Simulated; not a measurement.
# Ga3LaPd2, a composed functional: a self-consistent calculation at fixed positions

Program: an electronic-structure code (development build), plane waves with its own PAW datasets. The cell matches entry 1527127 of the Crystallography Open Database, at 0.998 times its volume per atom.

## Input

Lengths are in Å, energies in eV and positions fractional. Keys for the starting density, mixing and convergence are left out.

```yaml
crystal:
  lattice:
    - [5.440342, 0.0, 0.0]
    - [-2.720171, 4.711476, 0.0]
    - [0.0, 0.0, 4.273048]
  atoms:
    - { symbol: Ga, position: [0.5, 0.0, 0.5] }
    - { symbol: Ga, position: [0.5, 0.5, 0.5] }
    - { symbol: Ga, position: [0.0, 0.5, 0.5] }
    - { symbol: La, position: [0.0, 0.0, 0.0] }
    - { symbol: Pd, position: [0.3333, 0.6667, 0.0] }
    - { symbol: Pd, position: [0.6666, 0.3333, 0.0] }
kpoints:
  mp_grid: { grid: [4, 4, 4], shift: [0.0, 0.0, 0.0] }
magnetization:
  spin_polarized: false
scf:
  occupations: { method: tetrahedron }
  lower_state_search: "off"
hamiltonian:
  pseudopotentials: { kind: paw }
  xc: { exchange: { slater: 0.39, b88: 0.61 }, correlation: lyp }
basis:
  ecutwfc: 420
```

## Result

- Free energy: -31229.1974 eV per cell, -5204.8662 eV per atom (its zero depends on the PAW datasets)
- Valence electrons: 86
- k-points at the start of the run: 21
- Spin: not polarised

Electrons near each atom are the smooth valence density's integral over a sphere (radii in Å: Ga 1.40, La 1.40, Pd 1.40). The spheres may overlap, only waves up to 11 Å⁻¹ are summed, and the values aren't ionic charges.

| Atom | Electrons |
|---|---|
| Ga 1 | 12.21 |
| Ga 2 | 12.21 |
| Ga 3 | 12.21 |
| La 4 | 8.15 |
| Pd 5 | 17.47 |
| Pd 6 | 17.47 |

Long-wave Fourier components of the smooth valence density, as its integral over the cell times exp(-iG·r), in electrons:

| h k l | d, Å | Re | Im |
|---|---|---|---|
| 0 1 0 | 4.712 | -19.0 | 0.00 |
| 1 0 0 | 4.712 | -19.0 | 0.00 |
| 1 -1 0 | 4.712 | -19.0 | 0.00 |
| 0 0 1 | 4.273 | 3.31 | 0.00 |
| 0 1 1 | 3.165 | 1.57 | 0.00 |
| 0 1 -1 | 3.165 | 1.57 | 0.00 |
| 1 0 1 | 3.165 | 1.56 | 0.00 |
| 1 0 -1 | 3.165 | 1.56 | 0.00 |
| 1 -1 1 | 3.165 | 1.56 | 0.00 |
| 1 -1 -1 | 3.165 | 1.56 | 0.00 |
| 1 1 0 | 2.720 | 16.0 | 0.01 |
| 1 -2 0 | 2.720 | 16.0 | 0.01 |
| 2 -1 0 | 2.720 | 16.0 | 0.01 |
| 0 2 0 | 2.356 | 16.6 | 0.00 |

This state isn't known to be the ground state.
